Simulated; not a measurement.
# EuPd3B, PBE: a self-consistent calculation at fixed positions

Program: an electronic-structure code (development build), plane waves with its own PAW datasets. The cell matches entry 1511115 of the Crystallography Open Database, at 1.050 times its volume per atom.

## Input

Lengths are in Å, energies in eV and positions fractional. Keys for the starting density, mixing and convergence are left out.

```yaml
crystal:
  lattice:
    - [4.26408627, 0.0, 0.0]
    - [0.0, 4.26408627, 0.0]
    - [0.0, 0.0, 4.26408627]
  atoms:
    - { symbol: Eu, position: [0.0, 0.0, 0.0] }
    - { symbol: Pd, position: [0.0, 0.5, 0.5] }
    - { symbol: Pd, position: [0.5, 0.0, 0.5] }
    - { symbol: Pd, position: [0.5, 0.5, 0.0] }
    - { symbol: B, position: [0.5, 0.5, 0.5] }
kpoints:
  mp_grid: { grid: [4, 4, 4], shift: [0.5, 0.5, 0.5] }
magnetization:
  spin_polarized: true
scf:
  occupations: { method: fermi_dirac }
hamiltonian:
  pseudopotentials: { kind: paw }
  xc: pbe
basis:
  ecutwfc: 420
```

## Result

- Free energy: -29843.4891 eV per cell, -5968.6978 eV per atom (its zero depends on the PAW datasets)
- Energy extrapolated to zero smearing: -29843.3975 eV per cell
- Valence electrons: 74
- k-points at the start of the run: 4
- Spin: collinear
- Total spin moment of the cell: about 6.8 μB

Electrons near each atom are the smooth valence density's integral over a sphere (radii in Å: Eu 1.40, Pd 1.40, B 1.15). The spheres may overlap, only waves up to 11 Å⁻¹ are summed, and the values aren't ionic charges. The spin moments are the program's own, from other spheres that don't overlap.

| Atom | Electrons | Spin moment, μB |
|---|---|---|
| Eu 1 | 14.92 | 6.59 |
| Pd 2 | 17.52 | -0.01 |
| Pd 3 | 17.52 | -0.01 |
| Pd 4 | 17.52 | -0.01 |
| B 5 | 3.17 | 0.00 |

Long-wave Fourier components of the smooth valence density, as its integral over the cell times exp(-iG·r), in electrons:

| h k l | d, Å | Re | Im |
|---|---|---|---|
| 0 0 1 | 4.264 | -3.94 | 0.00 |
| 0 1 0 | 4.264 | -3.94 | 0.00 |
| 1 0 0 | 4.264 | -3.94 | 0.00 |
| 0 1 1 | 3.015 | -0.62 | 0.00 |
| 0 1 -1 | 3.015 | -0.62 | 0.00 |
| 1 0 1 | 3.015 | -0.62 | 0.00 |
| 1 0 -1 | 3.015 | -0.62 | 0.00 |
| 1 1 0 | 3.015 | -0.62 | 0.00 |
| 1 -1 0 | 3.015 | -0.62 | 0.00 |
| 1 1 1 | 2.462 | 36.0 | 0.00 |
| 1 1 -1 | 2.462 | 36.0 | 0.00 |
| 1 -1 1 | 2.462 | 36.0 | 0.00 |
| 1 -1 -1 | 2.462 | 36.0 | 0.00 |
| 0 0 2 | 2.132 | 31.4 | 0.00 |

This state isn't known to be the ground state.
